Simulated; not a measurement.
# Au5PtZn2, r2SCAN: a self-consistent calculation at fixed positions

Program: an electronic-structure code (development build), plane waves with its own PAW datasets. The cell is a crystal's, with a point defect. It was generated, and needn't be a real material.

## Input

Lengths are in Å, energies in eV and positions fractional. Keys for the starting density, mixing and convergence are left out.

```yaml
crystal:
  lattice:
    - [4.206853, 0.161538, -4.008763]
    - [0.08876, 4.058416, -0.072779]
    - [4.17358, 0.015981, 3.97549]
  atoms:
    - { symbol: Au, position: [0.300049, 0.505522, 0.745128] }
    - { symbol: Au, position: [0.787742, 0.580829, 0.272938] }
    - { symbol: Au, position: [0.012705, 0.083578, 0.482315] }
    - { symbol: Pt, position: [0.489108, 0.009772, 0.977346] }
    - { symbol: Au, position: [0.253475, 0.515554, 0.251082] }
    - { symbol: Au, position: [0.710705, 0.533007, 0.754842] }
    - { symbol: Zn, position: [0.984994, 0.011318, 0.963462] }
    - { symbol: Zn, position: [0.570404, 0.996851, 0.518265] }
kpoints:
  mp_grid: { grid: [3, 5, 3], shift: [0.0, 0.0, 0.5] }
magnetization:
  spin_polarized: false
scf:
  occupations: { method: fermi_dirac }
  lower_state_search: "off"
hamiltonian:
  pseudopotentials: { kind: paw }
  xc: r2scan
basis:
  ecutwfc: 500
```

## Result

- Free energy: -85005.0736 eV per cell, -10625.6342 eV per atom (its zero depends on the PAW datasets)
- Energy extrapolated to zero smearing: -85005.0423 eV per cell
- Valence electrons: 137
- k-points at the start of the run: 23
- Spin: not polarised

Electrons near each atom are the smooth valence density's integral over a sphere (radii in Å: Au 1.40, Pt 1.40, Zn 1.40). The spheres may overlap, only waves up to 11 Å⁻¹ are summed, and the values aren't ionic charges.

| Atom | Electrons |
|---|---|
| Au 1 | 18.06 |
| Au 2 | 17.99 |
| Au 3 | 17.96 |
| Pt 4 | 17.05 |
| Au 5 | 17.93 |
| Au 6 | 18.17 |
| Zn 7 | 11.06 |
| Zn 8 | 11.44 |

Long-wave Fourier components of the smooth valence density, as its integral over the cell times exp(-iG·r), in electrons:

| h k l | d, Å | Re | Im |
|---|---|---|---|
| 1 0 0 | 5.797 | -3.76 | 3.03 |
| 0 0 1 | 5.757 | -3.67 | 4.17 |
| 1 0 1 | 4.187 | -11.9 | -17.7 |
| 0 1 0 | 4.054 | -10.2 | 3.37 |
| 1 0 -1 | 3.990 | -8.51 | 9.17 |
| 1 1 0 | 3.413 | -3.01 | -0.96 |
| 0 1 1 | 3.320 | 6.16 | 6.03 |
| 0 1 -1 | 3.309 | -1.52 | 1.95 |
| 1 -1 0 | 3.238 | 11.9 | 10.5 |
| 1 1 1 | 2.977 | -0.81 | 13.1 |
| 2 0 0 | 2.899 | -5.73 | 1.75 |
| 1 1 -1 | 2.896 | -5.78 | -5.44 |
| 0 0 2 | 2.879 | -8.28 | 10.6 |
| 1 -1 1 | 2.852 | -5.70 | -3.35 |

This state isn't known to be the ground state.
